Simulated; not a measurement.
# Bi2Ba2Se8B2, a composed functional: a self-consistent calculation at fixed positions

Program: an electronic-structure code (development build), plane waves with its own PAW datasets. The cell is a known structure type with other elements put in, at an estimated volume. It was generated, and needn't be a real material.

## Input

Lengths are in Å, energies in eV and positions fractional. Keys for the starting density, mixing and convergence are left out.

```yaml
crystal:
  lattice:
    - [0.0, 6.411847, 0.0]
    - [7.693867, -3.205923, 0.0]
    - [1.560938, 0.0, -7.601576]
  atoms:
    - { symbol: Bi, position: [0.4535, 0.907, 0.2573] }
    - { symbol: Bi, position: [0.5465, 0.093, 0.7427] }
    - { symbol: Ba, position: [0.81908, 0.63816, 0.69226] }
    - { symbol: Ba, position: [0.18092, 0.36184, 0.30774] }
    - { symbol: Se, position: [0.3411, 0.6822, 0.5497] }
    - { symbol: Se, position: [0.6589, 0.3178, 0.4503] }
    - { symbol: Se, position: [0.9657, 0.9314, 0.3195] }
    - { symbol: Se, position: [0.0343, 0.0686, 0.6805] }
    - { symbol: Se, position: [0.61098, 0.71916, 0.0688] }
    - { symbol: Se, position: [0.89182, 0.28084, 0.9312] }
    - { symbol: Se, position: [0.38902, 0.28084, 0.9312] }
    - { symbol: Se, position: [0.10818, 0.71916, 0.0688] }
    - { symbol: B, position: [0.8969, 0.7938, 0.1556] }
    - { symbol: B, position: [0.1031, 0.2062, 0.8444] }
kpoints:
  mp_grid: { grid: [3, 3, 3], shift: [0.0, 0.5, 0.5] }
magnetization:
  spin_polarized: false
scf:
  occupations: { method: cold, width: 0.0855 }
  lower_state_search: "off"
hamiltonian:
  pseudopotentials: { kind: paw }
  xc: { exchange: r2scan, correlation: pbe }
basis:
  ecutwfc: 500
```

## Result

- Free energy: -80893.5139 eV per cell, -5778.1081 eV per atom (its zero depends on the PAW datasets)
- Energy extrapolated to zero smearing: -80893.5139 eV per cell
- Valence electrons: 184
- k-points at the start of the run: 10
- Spin: not polarised

Electrons near each atom are the smooth valence density's integral over a sphere (radii in Å: Bi 1.40, Ba 1.40, Se 1.40, B 1.15). The spheres may overlap, only waves up to 11 Å⁻¹ are summed, and the values aren't ionic charges.

| Atom | Electrons |
|---|---|
| Bi 1 | 12.70 |
| Bi 2 | 12.70 |
| Ba 3 | 7.30 |
| Ba 4 | 7.30 |
| Se 5 | 15.09 |
| Se 6 | 15.09 |
| Se 7 | 15.40 |
| Se 8 | 15.40 |
| Se 9 | 15.37 |
| Se 10 | 15.37 |
| Se 11 | 15.37 |
| Se 12 | 15.37 |
| B 13 | 3.47 |
| B 14 | 3.47 |

Long-wave Fourier components of the smooth valence density, as its integral over the cell times exp(-iG·r), in electrons:

| h k l | d, Å | Re | Im |
|---|---|---|---|
| 0 0 1 | 7.602 | 9.00 | 0.00 |
| 0 1 0 | 7.537 | 16.3 | 0.00 |
| 0 1 1 | 5.988 | 26.9 | 0.00 |
| 1 0 0 | 5.900 | -0.88 | 0.00 |
| 1 -1 0 | 5.900 | -0.88 | 0.00 |
| 0 1 -1 | 4.883 | -38.6 | 0.00 |
| 1 0 1 | 4.850 | 1.85 | 0.00 |
| 1 -1 -1 | 4.850 | 1.85 | 0.00 |
| 1 0 -1 | 4.493 | 5.81 | 0.00 |
| 1 -1 1 | 4.493 | 5.81 | 0.00 |
| 1 1 0 | 3.955 | 21.2 | 0.00 |
| 1 -2 0 | 3.955 | 21.2 | 0.00 |
| 0 0 2 | 3.801 | 8.77 | 0.00 |
| 0 2 0 | 3.768 | -43.1 | 0.00 |

This state isn't known to be the ground state.
